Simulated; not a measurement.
# Sr2Zr2O5, r2SCAN: a self-consistent calculation at fixed positions

Program: an electronic-structure code (development build), plane waves with its own PAW datasets. The cell is a crystal's, with a point defect. It was generated, and needn't be a real material.

## Input

Lengths are in Å, energies in eV and positions fractional. Keys for the starting density, mixing and convergence are left out.

```yaml
crystal:
  lattice:
    - [8.303777, -0.101901, 0.04685]
    - [-0.05095, 4.092207, -0.017976]
    - [0.023425, -0.017976, 4.066001]
  atoms:
    - { symbol: Sr, position: [0.003872, 0.008924, 0.979204] }
    - { symbol: Sr, position: [0.512339, 0.969396, 0.014393] }
    - { symbol: Zr, position: [0.257696, 0.491067, 0.515564] }
    - { symbol: Zr, position: [0.755908, 0.517994, 0.513618] }
    - { symbol: O, position: [0.249466, 0.489072, 0.020145] }
    - { symbol: O, position: [0.764183, 0.546675, 0.988385] }
    - { symbol: O, position: [0.979455, 0.538265, 0.495525] }
    - { symbol: O, position: [0.478076, 0.510063, 0.545969] }
    - { symbol: O, position: [0.231318, 0.042591, 0.487313] }
kpoints:
  mp_grid: { grid: [2, 5, 5], shift: [0.5, 0.5, 0.0] }
magnetization:
  spin_polarized: false
scf:
  occupations: { method: fermi_dirac }
  lower_state_search: "off"
hamiltonian:
  pseudopotentials: { kind: paw }
  xc: r2scan
total_charge: 1
basis:
  ecutwfc: 500
```

## Result

- Free energy: -18368.6621 eV per cell, -2040.9625 eV per atom (its zero depends on the PAW datasets)
- Energy extrapolated to zero smearing: -18368.6372 eV per cell
- Valence electrons: 73
- k-points at the start of the run: 25
- Spin: not polarised

Electrons near each atom are the smooth valence density's integral over a sphere (radii in Å: Sr 1.40, Zr 1.40, O 0.95). The spheres may overlap, only waves up to 11 Å⁻¹ are summed, and the values aren't ionic charges.

| Atom | Electrons |
|---|---|
| Sr 1 | 7.95 |
| Sr 2 | 7.94 |
| Zr 3 | 11.07 |
| Zr 4 | 10.57 |
| O 5 | 5.78 |
| O 6 | 5.78 |
| O 7 | 5.77 |
| O 8 | 5.81 |
| O 9 | 5.81 |

Long-wave Fourier components of the smooth valence density, as its integral over the cell times exp(-iG·r), in electrons:

| h k l | d, Å | Re | Im |
|---|---|---|---|
| 1 0 0 | 8.302 | 1.18 | -5.62 |
| 2 0 0 | 4.151 | -8.69 | 2.57 |
| 0 1 0 | 4.091 | -18.8 | 2.66 |
| 0 0 1 | 4.066 | -8.17 | 2.34 |
| 1 -1 0 | 3.706 | 5.16 | -3.74 |
| 1 0 1 | 3.668 | -1.34 | 4.91 |
| 1 0 -1 | 3.635 | 0.85 | 5.63 |
| 1 1 0 | 3.634 | -4.08 | -4.73 |
| 2 -1 0 | 2.950 | 17.1 | -7.83 |
| 2 0 1 | 2.921 | 6.62 | -1.60 |
| 0 1 -1 | 2.896 | 15.7 | 3.23 |
| 2 0 -1 | 2.888 | 7.62 | -3.23 |
| 2 1 0 | 2.878 | 15.0 | -4.15 |
| 0 1 1 | 2.872 | 15.1 | -0.95 |

This state isn't known to be the ground state.
